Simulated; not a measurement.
# In2Cr2, r2SCAN with spin-orbit coupling: a self-consistent calculation at fixed positions

Program: an electronic-structure code (development build), plane waves with its own PAW datasets. The cell is a known structure type with other elements put in, then strained and with its atoms displaced. It was generated, and needn't be a real material.

## Input

Lengths are in Å, energies in eV and positions fractional. Keys for the starting density, mixing and convergence are left out.

```yaml
crystal:
  lattice:
    - [3.993628, -0.006784, -0.028605]
    - [2.005926, -5.27668, -0.018032]
    - [0.029569, -0.00287, -4.102066]
  atoms:
    - { symbol: In, position: [0.427672, 0.242183, 0.821862] }
    - { symbol: In, position: [0.556496, 0.833769, 0.231887] }
    - { symbol: Cr, position: [0.196191, 0.683902, 0.774819] }
    - { symbol: Cr, position: [0.867009, 0.242039, 0.274255] }
kpoints:
  mp_grid: { grid: [5, 4, 5], shift: [0.5, 0.0, 0.0] }
magnetization:
  noncollinear: true
  spin_orbit: true
scf:
  occupations: { method: fermi_dirac, width: 0.0231 }
hamiltonian:
  pseudopotentials: { kind: paw_fr }
  xc: r2scan
basis:
  ecutwfc: 500
```

## Result

- Free energy: -17961.0197 eV per cell, -4490.2549 eV per atom (its zero depends on the PAW datasets)
- Energy extrapolated to zero smearing: -17961.0101 eV per cell
- Valence electrons: 54
- k-points at the start of the run: 51
- Spin: spinor wavefunctions, with every site's spin moment under 0.01 μB

Electrons near each atom are the smooth valence density's integral over a sphere (radii in Å: In 1.40, Cr 1.40). The spheres may overlap, only waves up to 11 Å⁻¹ are summed, and the values aren't ionic charges.

| Atom | Electrons |
|---|---|
| In 1 | 11.75 |
| In 2 | 11.55 |
| Cr 3 | 13.02 |
| Cr 4 | 12.93 |

Long-wave Fourier components of the smooth valence density, as its integral over the cell times exp(-iG·r), in electrons:

| h k l | d, Å | Re | Im |
|---|---|---|---|
| 0 1 0 | 5.273 | 1.57 | -2.43 |
| 0 0 1 | 4.102 | 5.28 | -0.90 |
| 1 1 0 | 3.739 | 4.78 | 2.70 |
| 1 0 0 | 3.730 | -5.82 | -2.96 |
| 0 1 1 | 3.240 | -4.39 | -7.98 |
| 0 1 -1 | 3.236 | 4.26 | 8.27 |
| 1 1 1 | 2.783 | -23.6 | 5.90 |
| 1 0 1 | 2.778 | 16.0 | -5.45 |
| 1 1 -1 | 2.744 | 19.1 | 1.99 |
| 1 0 -1 | 2.742 | -23.6 | -1.25 |
| 1 2 0 | 2.643 | -5.93 | -6.65 |
| 0 2 0 | 2.637 | -23.9 | -1.96 |
| 1 -1 0 | 2.634 | -12.9 | 7.14 |
| 1 2 1 | 2.232 | -14.9 | 2.94 |

A later search on this cell and these settings reached a lower state, so the state above isn't the ground state.
